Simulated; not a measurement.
# Cd2LuPd, a composed functional: a self-consistent calculation at fixed positions

Program: an electronic-structure code (development build), plane waves with its own PAW datasets. The cell is a known structure type with other elements put in, then strained and with its atoms displaced. It was generated, and needn't be a real material.

## Input

Lengths are in Å, energies in eV and positions fractional. Keys for the starting density, mixing and convergence are left out.

```yaml
crystal:
  lattice:
    - [0.028066, 3.419023, 3.436403]
    - [3.481626, 0.028575, 3.435894]
    - [3.530549, 3.467437, -0.020348]
  atoms:
    - { symbol: Cd, position: [0.239687, 0.227188, 0.261225] }
    - { symbol: Cd, position: [0.783193, 0.738642, 0.754869] }
    - { symbol: Lu, position: [0.991294, 0.996799, 0.969417] }
    - { symbol: Pd, position: [0.508212, 0.511408, 0.464568], spin: 1.0 }
kpoints:
  mp_grid: { grid: [3, 3, 3], shift: [0, 0, 0] }
magnetization:
  spin_polarized: true
scf:
  occupations: { method: fermi_dirac }
hamiltonian:
  pseudopotentials: { kind: paw }
  xc:
    exchange: pbe
    correlation: pbe
    exx: [{ coeff: 0.18, omega: 0.721 }, { coeff: 0.074 }]
basis:
  ecutwfc: 420
```

## Result

The hybrid ran on the mesh above. Its free energy and density were then corrected to a 5×5×5 mesh, by adding the change that a PBE run showed between the two meshes.

- Free energy: -38220.7926 eV per cell, -9555.1981 eV per atom (its zero depends on the PAW datasets)
- Valence electrons: 83
- k-points at the start of the run: 14
- Spin: collinear, with every site's spin moment under 0.01 μB

Electrons near each atom are the smooth valence density's integral over a sphere (radii in Å: Cd 1.40, Lu 1.40, Pd 1.40). The spheres may overlap, only waves up to 11 Å⁻¹ are summed, and the values aren't ionic charges.

| Atom | Electrons |
|---|---|
| Cd 1 | 18.87 |
| Cd 2 | 18.88 |
| Lu 3 | 22.83 |
| Pd 4 | 17.18 |

Long-wave Fourier components of the smooth valence density, as its integral over the cell times exp(-iG·r), in electrons:

| h k l | d, Å | Re | Im |
|---|---|---|---|
| 0 0 1 | 4.035 | 5.01 | 0.70 |
| 1 1 1 | 4.004 | 0.20 | 3.90 |
| 1 0 0 | 3.961 | 9.87 | 1.50 |
| 0 1 0 | 3.960 | 6.78 | 1.52 |
| 0 1 1 | 3.491 | 1.52 | 4.20 |
| 1 1 0 | 3.446 | 2.32 | -1.23 |
| 1 0 1 | 3.428 | 1.68 | 10.3 |
| 1 1 2 | 2.474 | 45.5 | 8.23 |
| 1 0 -1 | 2.460 | 46.8 | -5.16 |
| 1 2 1 | 2.445 | 46.2 | 6.56 |
| 0 1 -1 | 2.437 | 46.3 | -1.74 |
| 2 1 1 | 2.424 | 45.2 | 3.26 |
| 1 -1 0 | 2.419 | 46.4 | -3.31 |
| 0 1 2 | 2.117 | 4.87 | 2.31 |

This state isn't known to be the ground state.
